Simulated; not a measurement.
# Fe2Se2O2, r2SCAN: a self-consistent calculation at fixed positions

Program: an electronic-structure code (development build), plane waves with its own PAW datasets. The cell is a known structure type with other elements put in, at an estimated volume. It was generated, and needn't be a real material.

## Input

Lengths are in Å, energies in eV and positions fractional. Keys for the starting density, mixing and convergence are left out.

```yaml
crystal:
  lattice:
    - [3.71398643, 0.0, 0.0]
    - [0.0, 7.57653228, 0.0]
    - [0.0, 0.0, 3.26830818]
  atoms:
    - { symbol: Fe, position: [0.0, 0.097, 0.5] }
    - { symbol: Fe, position: [0.5, 0.903, 0.0] }
    - { symbol: Se, position: [0.0, 0.305, 0.0] }
    - { symbol: Se, position: [0.5, 0.695, 0.5] }
    - { symbol: O, position: [0.0, 0.917, 0.0] }
    - { symbol: O, position: [0.5, 0.083, 0.5] }
kpoints:
  mp_grid: { grid: [5, 3, 6], shift: [0.5, 0.0, 0.0] }
magnetization:
  spin_polarized: false
scf:
  occupations: { method: fermi_dirac, width: 0.1232 }
  lower_state_search: "off"
hamiltonian:
  pseudopotentials: { kind: paw }
  xc: r2scan
basis:
  ecutwfc: 500
```

## Result

- Free energy: -21062.6599 eV per cell, -3510.4433 eV per atom (its zero depends on the PAW datasets)
- Energy extrapolated to zero smearing: -21062.4769 eV per cell
- Valence electrons: 76
- k-points at the start of the run: 24
- Spin: not polarised

Electrons near each atom are the smooth valence density's integral over a sphere (radii in Å: Fe 1.40, Se 1.40, O 0.95). The spheres may overlap, only waves up to 11 Å⁻¹ are summed, and the values aren't ionic charges.

| Atom | Electrons |
|---|---|
| Fe 1 | 16.60 |
| Fe 2 | 16.60 |
| Se 3 | 15.04 |
| Se 4 | 15.04 |
| O 5 | 5.72 |
| O 6 | 5.72 |

Long-wave Fourier components of the smooth valence density, as its integral over the cell times exp(-iG·r), in electrons:

| h k l | d, Å | Re | Im |
|---|---|---|---|
| 0 1 0 | 7.577 | 24.4 | 0.00 |
| 0 2 0 | 3.788 | -5.44 | 0.00 |
| 1 1 0 | 3.335 | 0.00 | -30.9 |
| 1 -1 0 | 3.335 | 0.00 | 30.9 |
| 0 1 1 | 3.001 | 0.00 | -2.95 |
| 0 1 -1 | 3.001 | 0.00 | -2.95 |
| 1 2 0 | 2.652 | 0.00 | -0.30 |
| 1 -2 0 | 2.652 | 0.00 | 0.30 |
| 0 3 0 | 2.526 | 11.0 | 0.00 |
| 0 2 1 | 2.475 | 0.00 | 37.4 |
| 0 2 -1 | 2.475 | 0.00 | 37.4 |
| 1 0 1 | 2.454 | 6.40 | 0.00 |
| 1 0 -1 | 2.454 | 6.40 | 0.00 |
| 1 1 1 | 2.334 | -15.6 | 0.00 |

This state isn't known to be the ground state.
